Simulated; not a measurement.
# V2F6K2, r2SCAN: a self-consistent calculation at fixed positions

Program: an electronic-structure code (development build), plane waves with its own PAW datasets. The cell is strained, with displaced atoms. It was generated, and needn't be a real material.

## Input

Lengths are in Å, energies in eV and positions fractional. Keys for the starting density, mixing and convergence are left out.

```yaml
crystal:
  lattice:
    - [4.012804, 0.061638, -4.097097]
    - [0.040027, 3.957992, -0.021611]
    - [3.980263, 0.018416, 4.064557]
  atoms:
    - { symbol: V, position: [0.005129, 0.498523, 0.509765] }
    - { symbol: V, position: [0.500501, 0.481311, 0.972701] }
    - { symbol: F, position: [0.245602, 0.477145, 0.251681] }
    - { symbol: F, position: [0.745593, 0.520952, 0.756913] }
    - { symbol: F, position: [0.238919, 0.490247, 0.740482] }
    - { symbol: F, position: [0.746503, 0.507263, 0.23952] }
    - { symbol: F, position: [0.013641, 0.995644, 0.500887] }
    - { symbol: F, position: [0.491113, 0.987621, 0.99238] }
    - { symbol: K, position: [0.999794, 0.9885, 0.006201] }
    - { symbol: K, position: [0.496373, 0.006441, 0.480167] }
kpoints:
  mp_grid: { grid: [3, 5, 3], shift: [0.5, 0.0, 0.5] }
magnetization:
  spin_polarized: false
scf:
  occupations: { method: fermi_dirac, width: 0.0215 }
  lower_state_search: "off"
hamiltonian:
  pseudopotentials: { kind: paw }
  xc: r2scan
basis:
  ecutwfc: 500
```

## Result

- Free energy: -13785.8328 eV per cell, -1378.5833 eV per atom (its zero depends on the PAW datasets)
- Energy extrapolated to zero smearing: -13785.8168 eV per cell
- Valence electrons: 86
- k-points at the start of the run: 23
- Spin: not polarised

Electrons near each atom are the smooth valence density's integral over a sphere (radii in Å: V 1.40, F 0.96, K 1.40). The spheres may overlap, only waves up to 11 Å⁻¹ are summed, and the values aren't ionic charges.

| Atom | Electrons |
|---|---|
| V 1 | 12.84 |
| V 2 | 12.80 |
| F 3 | 6.77 |
| F 4 | 6.80 |
| F 5 | 6.82 |
| F 6 | 6.76 |
| F 7 | 6.79 |
| F 8 | 6.79 |
| K 9 | 7.86 |
| K 10 | 7.86 |

Long-wave Fourier components of the smooth valence density, as its integral over the cell times exp(-iG·r), in electrons:

| h k l | d, Å | Re | Im |
|---|---|---|---|
| 1 0 0 | 5.733 | 0.29 | -1.40 |
| 0 0 1 | 5.688 | 0.16 | 1.69 |
| 1 0 -1 | 4.081 | -19.5 | 2.39 |
| 1 0 1 | 3.996 | -19.5 | 1.20 |
| 0 1 0 | 3.957 | -19.4 | -0.57 |
| 1 1 0 | 3.291 | -2.49 | 0.51 |
| 0 1 1 | 3.259 | -0.84 | -2.55 |
| 0 1 -1 | 3.238 | 0.77 | 2.62 |
| 1 -1 0 | 3.224 | 1.81 | -1.89 |
| 2 0 0 | 2.866 | 15.1 | -2.25 |
| 1 1 -1 | 2.856 | 15.1 | -1.23 |
| 0 0 2 | 2.844 | 14.4 | 2.23 |
| 1 1 1 | 2.840 | 14.8 | 0.49 |
| 1 -1 -1 | 2.826 | 14.7 | -2.44 |

This state isn't known to be the ground state.
